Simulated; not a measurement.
# In3Tb3Au3, PBE: a self-consistent calculation at fixed positions

Program: an electronic-structure code (development build), plane waves with its own PAW datasets. The cell is strained, with displaced atoms. It was generated, and needn't be a real material.

## Input

Lengths are in Å, energies in eV and positions fractional. Keys for the starting density, mixing and convergence are left out.

```yaml
crystal:
  lattice:
    - [3.88459, 6.736262, 0.031441]
    - [-3.835789, 6.708087, 0.011188]
    - [0.010404, 0.012643, 3.945673]
  atoms:
    - { symbol: In, position: [0.279407, 0.710431, 0.073198] }
    - { symbol: In, position: [0.775452, 0.010799, 0.01814] }
    - { symbol: In, position: [0.973984, 0.207591, 0.994037] }
    - { symbol: Tb, position: [0.572231, 0.404965, 0.518482] }
    - { symbol: Tb, position: [0.356884, 0.007309, 0.488051] }
    - { symbol: Tb, position: [0.024226, 0.576015, 0.444614] }
    - { symbol: Au, position: [0.010268, 0.00325, 0.538809] }
    - { symbol: Au, position: [0.303173, 0.341259, 0.982693] }
    - { symbol: Au, position: [0.685253, 0.68992, 0.012779] }
kpoints:
  mp_grid: { grid: [3, 3, 5], shift: [0.0, 0.5, 0.0] }
magnetization:
  spin_polarized: false
scf:
  occupations: { method: fermi_dirac }
  lower_state_search: "off"
hamiltonian:
  pseudopotentials: { kind: paw }
  xc: pbe
basis:
  ecutwfc: 420
```

## Result

- Free energy: -86060.8660 eV per cell, -9562.3184 eV per atom (its zero depends on the PAW datasets)
- Energy extrapolated to zero smearing: -86059.6059 eV per cell
- Valence electrons: 153
- k-points at the start of the run: 23
- Spin: not polarised

Electrons near each atom are the smooth valence density's integral over a sphere (radii in Å: In 1.40, Tb 1.40, Au 1.40). The spheres may overlap, only waves up to 11 Å⁻¹ are summed, and the values aren't ionic charges.

| Atom | Electrons |
|---|---|
| In 1 | 11.66 |
| In 2 | 11.67 |
| In 3 | 11.92 |
| Tb 4 | 16.91 |
| Tb 5 | 16.93 |
| Tb 6 | 16.96 |
| Au 7 | 18.35 |
| Au 8 | 17.99 |
| Au 9 | 17.84 |

Long-wave Fourier components of the smooth valence density, as the integral over the cell of the density times exp(-iG·r), in electrons:

| h k l | d, Å | Re | Im |
|---|---|---|---|
| 1 1 0 | 6.722 | 5.13 | 1.06 |
| 1 0 0 | 6.716 | 6.72 | -8.00 |
| 0 1 0 | 6.674 | 1.03 | -2.03 |
| 0 0 1 | 3.946 | 0.64 | -5.20 |
| 2 1 0 | 3.888 | 10.5 | 11.4 |
| 1 2 0 | 3.864 | 20.2 | -25.8 |
| 1 -1 0 | 3.860 | 21.0 | -2.24 |
| 1 0 1 | 3.413 | -8.62 | 7.93 |
| 1 1 1 | 3.412 | -9.81 | 8.57 |
| 0 1 -1 | 3.398 | -16.2 | -2.25 |
| 0 1 1 | 3.394 | 1.56 | 6.77 |
| 1 1 -1 | 3.393 | -12.8 | -1.03 |
| 1 0 -1 | 3.390 | -3.92 | 10.0 |
| 2 2 0 | 3.361 | 19.1 | 0.63 |

This state isn't known to be the ground state. Spin polarisation was switched off, and a magnetic state may lie much lower.
